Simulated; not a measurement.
# VF6Cs2, PBE: a self-consistent calculation at fixed positions

Program: an electronic-structure code (development build), plane waves with its own PAW datasets. The cell is a known structure type with other elements put in, at an estimated volume. It was generated, and needn't be a real material.

## Input

Lengths are in Å, energies in eV and positions fractional. Keys for the starting density, mixing and convergence are left out.

```yaml
crystal:
  lattice:
    - [3.017127, 5.225814, 0.0]
    - [-3.017127, 5.225814, 0.0]
    - [0.0, 0.0, 4.771622]
  atoms:
    - { symbol: V, position: [0.0, 0.0, 0.0] }
    - { symbol: F, position: [0.156, 0.688, 0.202] }
    - { symbol: F, position: [0.156, 0.156, 0.202] }
    - { symbol: F, position: [0.688, 0.156, 0.202] }
    - { symbol: F, position: [0.844, 0.312, 0.798] }
    - { symbol: F, position: [0.312, 0.844, 0.798] }
    - { symbol: F, position: [0.844, 0.844, 0.798] }
    - { symbol: Cs, position: [0.33333, 0.33334, 0.669] }
    - { symbol: Cs, position: [0.66667, 0.66666, 0.331] }
kpoints:
  mp_grid: { grid: [4, 4, 4], shift: [0.0, 0.0, 0.5] }
magnetization:
  spin_polarized: false
scf:
  occupations: { method: fermi_dirac }
  lower_state_search: "off"
hamiltonian:
  pseudopotentials: { kind: paw }
  xc: pbe
basis:
  ecutwfc: 420
```

## Result

- Free energy: -19113.3531 eV per cell, -2123.7059 eV per atom (its zero depends on the PAW datasets)
- Energy extrapolated to zero smearing: -19113.2208 eV per cell
- Valence electrons: 73
- k-points at the start of the run: 10
- Spin: not polarised

Electrons near each atom are the smooth valence density's integral over a sphere (radii in Å: V 1.40, F 0.96, Cs 1.40). The spheres may overlap, only waves up to 11 Å⁻¹ are summed, and the values aren't ionic charges.

| Atom | Electrons |
|---|---|
| V 1 | 13.31 |
| F 2 | 6.70 |
| F 3 | 6.70 |
| F 4 | 6.70 |
| F 5 | 6.70 |
| F 6 | 6.70 |
| F 7 | 6.70 |
| Cs 8 | 6.72 |
| Cs 9 | 6.72 |

Long-wave Fourier components of the smooth valence density, as the integral over the cell of the density times exp(-iG·r), in electrons:

| h k l | d, Å | Re | Im |
|---|---|---|---|
| 0 1 0 | 5.226 | 14.2 | 0.00 |
| 1 0 0 | 5.226 | 14.2 | 0.00 |
| 1 1 0 | 5.226 | 14.2 | 0.00 |
| 0 0 1 | 4.772 | 16.3 | 0.00 |
| 0 1 1 | 3.524 | 11.2 | 0.00 |
| 0 1 -1 | 3.524 | 15.7 | 0.00 |
| 1 0 1 | 3.524 | 11.2 | 0.00 |
| 1 0 -1 | 3.524 | 15.7 | 0.00 |
| 1 1 1 | 3.524 | 15.7 | 0.00 |
| 1 1 -1 | 3.524 | 11.2 | 0.00 |
| 1 2 0 | 3.017 | 3.61 | 0.00 |
| 1 -1 0 | 3.017 | 3.61 | 0.00 |
| 2 1 0 | 3.017 | 3.61 | 0.00 |
| 0 2 0 | 2.613 | -9.69 | 0.00 |

This state isn't known to be the ground state.
